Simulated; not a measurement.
# B4Co4Re2, a composed functional: a self-consistent calculation at fixed positions

Program: an electronic-structure code (development build), plane waves with its own PAW datasets. The cell is a known structure type with other elements put in, at an estimated volume. It was generated, and needn't be a real material.

## Input

Lengths are in Å, energies in eV and positions fractional. Keys for the starting density, mixing and convergence are left out.

```yaml
crystal:
  lattice:
    - [0.0, 4.021846, 2.588824]
    - [0.0, -4.021846, 2.588824]
    - [4.593936, 0.0, -2.588824]
  atoms:
    - { symbol: B, position: [0.699, 0.801, 0.25] }
    - { symbol: B, position: [0.051, 0.449, 0.25] }
    - { symbol: B, position: [0.301, 0.199, 0.75] }
    - { symbol: B, position: [0.949, 0.551, 0.75] }
    - { symbol: Co, position: [0.74475, 0.49475, 0.9895] }
    - { symbol: Co, position: [0.00525, 0.75525, 0.5105] }
    - { symbol: Co, position: [0.25525, 0.50525, 0.0105] }
    - { symbol: Co, position: [0.99475, 0.24475, 0.4895] }
    - { symbol: Re, position: [0.375, 0.125, 0.25] }
    - { symbol: Re, position: [0.625, 0.875, 0.75] }
kpoints:
  mp_grid: { grid: [3, 3, 2], shift: [0, 0, 0] }
magnetization:
  spin_polarized: false
scf:
  occupations: { method: fermi_dirac }
hamiltonian:
  pseudopotentials: { kind: paw }
  xc:
    exchange: pbe
    correlation: pbe
    exx: { coeff: 0.437, omega: 0.276 }
basis:
  ecutwfc: 420
```

## Result

The hybrid ran on the mesh above. Its free energy and density were then corrected to a 5×5×4 mesh, by adding the change that a PBE run showed between the two meshes.

- Free energy: -42846.5879 eV per cell, -4284.6588 eV per atom (its zero depends on the PAW datasets)
- Valence electrons: 110
- k-points at the start of the run: 8
- Spin: not polarised

Electrons near each atom are the smooth valence density's integral over a sphere (radii in Å: B 1.15, Co 1.39, Re 1.40). The spheres may overlap, only waves up to 11 Å⁻¹ are summed, and the values aren't ionic charges.

| Atom | Electrons |
|---|---|
| B 1 | 3.74 |
| B 2 | 3.74 |
| B 3 | 3.74 |
| B 4 | 3.74 |
| Co 5 | 18.45 |
| Co 6 | 18.45 |
| Co 7 | 18.45 |
| Co 8 | 18.45 |
| Re 9 | 13.36 |
| Re 10 | 13.36 |

Long-wave Fourier components of the smooth valence density, as its integral over the cell times exp(-iG·r), in electrons:

| h k l | d, Å | Re | Im |
|---|---|---|---|
| 0 1 0 | 3.934 | -15.3 | 0.00 |
| 0 1 -1 | 3.934 | -15.3 | 0.00 |
| 1 0 0 | 3.934 | 15.3 | 0.00 |
| 1 0 -1 | 3.934 | -15.3 | 0.00 |
| 1 -1 1 | 3.026 | -9.68 | 0.00 |
| 1 -1 -1 | 3.026 | 9.68 | 0.00 |
| 0 1 1 | 2.505 | -32.9 | 0.00 |
| 0 1 -2 | 2.505 | -32.9 | 0.00 |
| 1 0 1 | 2.505 | -32.9 | 0.00 |
| 1 0 -2 | 2.505 | 32.9 | 0.00 |
| 1 -2 0 | 2.305 | -10.6 | 0.00 |
| 1 -2 1 | 2.305 | 10.6 | 0.00 |
| 2 -1 0 | 2.305 | 10.6 | 0.00 |
| 2 -1 -1 | 2.305 | 10.6 | 0.00 |

This state isn't known to be the ground state.
